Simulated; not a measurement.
# V2Cl4, r2SCAN: a self-consistent calculation at fixed positions

Program: an electronic-structure code (development build), plane waves with its own PAW datasets. The cell is a known structure type with other elements put in, at an estimated volume. It was generated, and needn't be a real material.

## Input

Lengths are in Å, energies in eV and positions fractional. Keys for the starting density, mixing and convergence are left out.

```yaml
crystal:
  lattice:
    - [5.87845992, 0.0, 0.0]
    - [0.0, 5.87845992, 0.0]
    - [0.0, 0.0, 3.86421548]
  atoms:
    - { symbol: V, position: [0.0, 0.0, 0.0], spin: 3.0 }
    - { symbol: V, position: [0.5, 0.5, 0.5], spin: 3.0 }
    - { symbol: Cl, position: [0.304, 0.304, 0.0] }
    - { symbol: Cl, position: [0.696, 0.696, 0.0] }
    - { symbol: Cl, position: [0.804, 0.196, 0.5] }
    - { symbol: Cl, position: [0.196, 0.804, 0.5] }
kpoints:
  mp_grid: { grid: [3, 3, 5], shift: [0.5, 0.5, 0.5] }
magnetization:
  spin_polarized: true
scf:
  occupations: { method: fermi_dirac, width: 0.0896 }
hamiltonian:
  pseudopotentials: { kind: paw }
  xc: r2scan
basis:
  ecutwfc: 500
```

## Result

- Free energy: -10178.1549 eV per cell, -1696.3592 eV per atom (its zero depends on the PAW datasets)
- Energy extrapolated to zero smearing: -10178.1549 eV per cell
- Valence electrons: 54
- k-points at the start of the run: 9
- Spin: collinear
- Total spin moment of the cell: about 6.0 μB

Electrons near each atom are the smooth valence density's integral over a sphere (radii in Å: V 1.40, Cl 1.28). The spheres may overlap, only waves up to 11 Å⁻¹ are summed, and the values aren't ionic charges. The spin moments are the program's own, from other spheres that don't overlap.

| Atom | Electrons | Spin moment, μB |
|---|---|---|
| V 1 | 11.83 | 2.53 |
| V 2 | 11.83 | 2.53 |
| Cl 3 | 6.29 | 0.00 |
| Cl 4 | 6.29 | 0.00 |
| Cl 5 | 6.29 | 0.00 |
| Cl 6 | 6.29 | 0.00 |

Long-wave Fourier components of the smooth valence density, as the integral over the cell of the density times exp(-iG·r), in electrons:

| h k l | d, Å | Re | Im |
|---|---|---|---|
| 1 1 0 | 4.157 | 21.9 | 0.00 |
| 1 -1 0 | 4.157 | 21.9 | 0.00 |
| 0 1 1 | 3.229 | 12.3 | 0.00 |
| 0 1 -1 | 3.229 | 12.3 | 0.00 |
| 1 0 1 | 3.229 | 12.3 | 0.00 |
| 1 0 -1 | 3.229 | 12.3 | 0.00 |
| 0 2 0 | 2.939 | 5.96 | 0.00 |
| 2 0 0 | 2.939 | 5.96 | 0.00 |
| 1 1 1 | 2.830 | -11.4 | 0.00 |
| 1 1 -1 | 2.830 | -11.4 | 0.00 |
| 1 -1 1 | 2.830 | 11.4 | 0.00 |
| 1 -1 -1 | 2.830 | 11.4 | 0.00 |
| 1 2 0 | 2.629 | 6.72 | 0.00 |
| 1 -2 0 | 2.629 | -6.72 | 0.00 |

This state isn't known to be the ground state.
